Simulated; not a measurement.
# F6PdCs2, r2SCAN: a self-consistent calculation at fixed positions

Program: an electronic-structure code (development build), plane waves with its own PAW datasets. The cell is strained, with displaced atoms. It was generated, and needn't be a real material.

## Input

Lengths are in Å, energies in eV and positions fractional. Keys for the starting density, mixing and convergence are left out.

```yaml
crystal:
  lattice:
    - [-0.110473, 4.172772, 4.276873]
    - [4.460007, -0.079628, 4.246029]
    - [4.608873, 4.290793, -0.228495]
  atoms:
    - { symbol: F, position: [0.817571, 0.233958, 0.175624] }
    - { symbol: F, position: [0.208689, 0.766254, 0.234994] }
    - { symbol: F, position: [0.200925, 0.799796, 0.797811] }
    - { symbol: F, position: [0.744601, 0.249515, 0.776242] }
    - { symbol: F, position: [0.214764, 0.243726, 0.7786] }
    - { symbol: F, position: [0.796539, 0.788999, 0.175317] }
    - { symbol: Pd, position: [0.995071, 0.02597, 0.966496] }
    - { symbol: Cs, position: [0.264653, 0.24289, 0.226176] }
    - { symbol: Cs, position: [0.706293, 0.773572, 0.751309] }
kpoints:
  mp_grid: { grid: [4, 4, 4], shift: [0.5, 0.0, 0.5] }
magnetization:
  spin_polarized: false
scf:
  occupations: { method: gaussian, width: 0.0283 }
  lower_state_search: "off"
hamiltonian:
  pseudopotentials: { kind: paw }
  xc: r2scan
basis:
  ecutwfc: 500
```

## Result

- Free energy: -23219.1447 eV per cell, -2579.9050 eV per atom (its zero depends on the PAW datasets)
- Energy extrapolated to zero smearing: -23219.1447 eV per cell
- Valence electrons: 78
- k-points at the start of the run: 32
- Spin: not polarised

Electrons near each atom are the smooth valence density's integral over a sphere (radii in Å: F 0.96, Pd 1.40, Cs 1.40). The spheres may overlap, only waves up to 11 Å⁻¹ are summed, and the values aren't ionic charges.

| Atom | Electrons |
|---|---|
| F 1 | 6.72 |
| F 2 | 6.65 |
| F 3 | 6.78 |
| F 4 | 6.71 |
| F 5 | 6.72 |
| F 6 | 6.71 |
| Pd 7 | 18.24 |
| Cs 8 | 6.70 |
| Cs 9 | 6.70 |

Long-wave Fourier components of the smooth valence density, as its integral over the cell times exp(-iG·r), in electrons:

| h k l | d, Å | Re | Im |
|---|---|---|---|
| 0 0 1 | 5.277 | 26.3 | 4.07 |
| 1 0 0 | 5.085 | 22.1 | 0.07 |
| 0 1 0 | 5.056 | 20.9 | -2.94 |
| 1 1 1 | 4.926 | 21.0 | 1.00 |
| 0 1 1 | 4.584 | 18.3 | 0.15 |
| 1 1 0 | 4.367 | 16.9 | -1.45 |
| 1 0 1 | 4.268 | 16.4 | 2.04 |
| 1 0 -1 | 3.257 | 12.1 | 2.96 |
| 1 1 2 | 3.134 | 8.46 | 5.82 |
| 0 1 -1 | 3.124 | 7.38 | -4.52 |
| 1 -1 0 | 3.113 | 8.37 | 1.26 |
| 1 2 1 | 3.075 | 7.98 | 2.44 |
| 2 1 1 | 2.985 | 7.05 | -0.97 |
| 0 1 2 | 2.796 | 7.48 | 2.77 |

This state isn't known to be the ground state.
